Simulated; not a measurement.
# F4Ni2, PBE +U: a self-consistent calculation at fixed positions

Program: an electronic-structure code (development build), plane waves with its own PAW datasets. The cell matches entry 2100984 of the Crystallography Open Database, at 1.005 times its volume per atom.

## Input

Lengths are in Å, energies in eV and positions fractional. Keys for the starting density, mixing and convergence are left out.

```yaml
crystal:
  lattice:
    - [4.65753563, 0.0, 0.0]
    - [0.0, 4.65753563, 0.0]
    - [0.0, 0.0, 3.08879646]
  atoms:
    - { symbol: F, position: [0.30369, 0.30369, 0.0] }
    - { symbol: F, position: [0.19631, 0.80369, 0.5] }
    - { symbol: F, position: [0.69631, 0.69631, 0.0] }
    - { symbol: F, position: [0.80369, 0.19631, 0.5] }
    - { symbol: Ni, position: [0.0, 0.0, 0.0], spin: 2.0 }
    - { symbol: Ni, position: [0.5, 0.5, 0.5], spin: 2.0 }
kpoints:
  mp_grid: { grid: [4, 4, 6], shift: [0.0, 0.0, 0.5] }
magnetization:
  spin_polarized: true
scf:
  occupations: { method: fermi_dirac }
hamiltonian:
  pseudopotentials: { kind: paw }
  xc: pbe
  hubbard:
    projectors: atomic
    sites: [{ species: Ni, l: d, u: 3.36, j: 0.61 }]
total_charge: -1
basis:
  ecutwfc: 420
```

## Result

- Free energy: -14902.0145 eV per cell, -2483.6691 eV per atom (its zero depends on the PAW datasets)
- Energy extrapolated to zero smearing: -14901.9804 eV per cell
- Valence electrons: 65
- k-points at the start of the run: 48 (the crystal's symmetry wasn't imposed)
- Spin: collinear
- Total spin moment of the cell: about 3.0 μB

Electrons near each atom are the smooth valence density's integral over a sphere (radii in Å: F 0.96, Ni 1.38). The spheres may overlap, only waves up to 11 Å⁻¹ are summed, and the values aren't ionic charges. The spin moments are the program's own, from other spheres that don't overlap.

| Atom | Electrons | Spin moment, μB |
|---|---|---|
| F 1 | 6.78 | 0.07 |
| F 2 | 6.78 | 0.07 |
| F 3 | 6.78 | 0.07 |
| F 4 | 6.78 | 0.07 |
| Ni 5 | 17.89 | 1.29 |
| Ni 6 | 17.89 | 1.31 |

Long-wave Fourier components of the smooth valence density, as its integral over the cell times exp(-iG·r), in electrons:

| h k l | d, Å | Re | Im |
|---|---|---|---|
| 1 1 0 | 3.293 | 30.6 | 0.00 |
| 1 -1 0 | 3.293 | 30.7 | 0.00 |
| 0 0 1 | 3.089 | 0.04 | 0.00 |
| 0 1 1 | 2.574 | 18.6 | 0.00 |
| 0 1 -1 | 2.574 | 18.6 | 0.00 |
| 1 0 1 | 2.574 | 18.6 | 0.00 |
| 1 0 -1 | 2.574 | 18.6 | 0.00 |
| 0 2 0 | 2.329 | 9.25 | 0.00 |
| 2 0 0 | 2.329 | 9.25 | 0.00 |
| 1 1 1 | 2.253 | -16.0 | 0.00 |
| 1 1 -1 | 2.253 | -16.0 | 0.00 |
| 1 -1 1 | 2.253 | 16.0 | 0.00 |
| 1 -1 -1 | 2.253 | 16.0 | 0.00 |
| 1 2 0 | 2.083 | 9.83 | 0.00 |

This state isn't known to be the ground state.
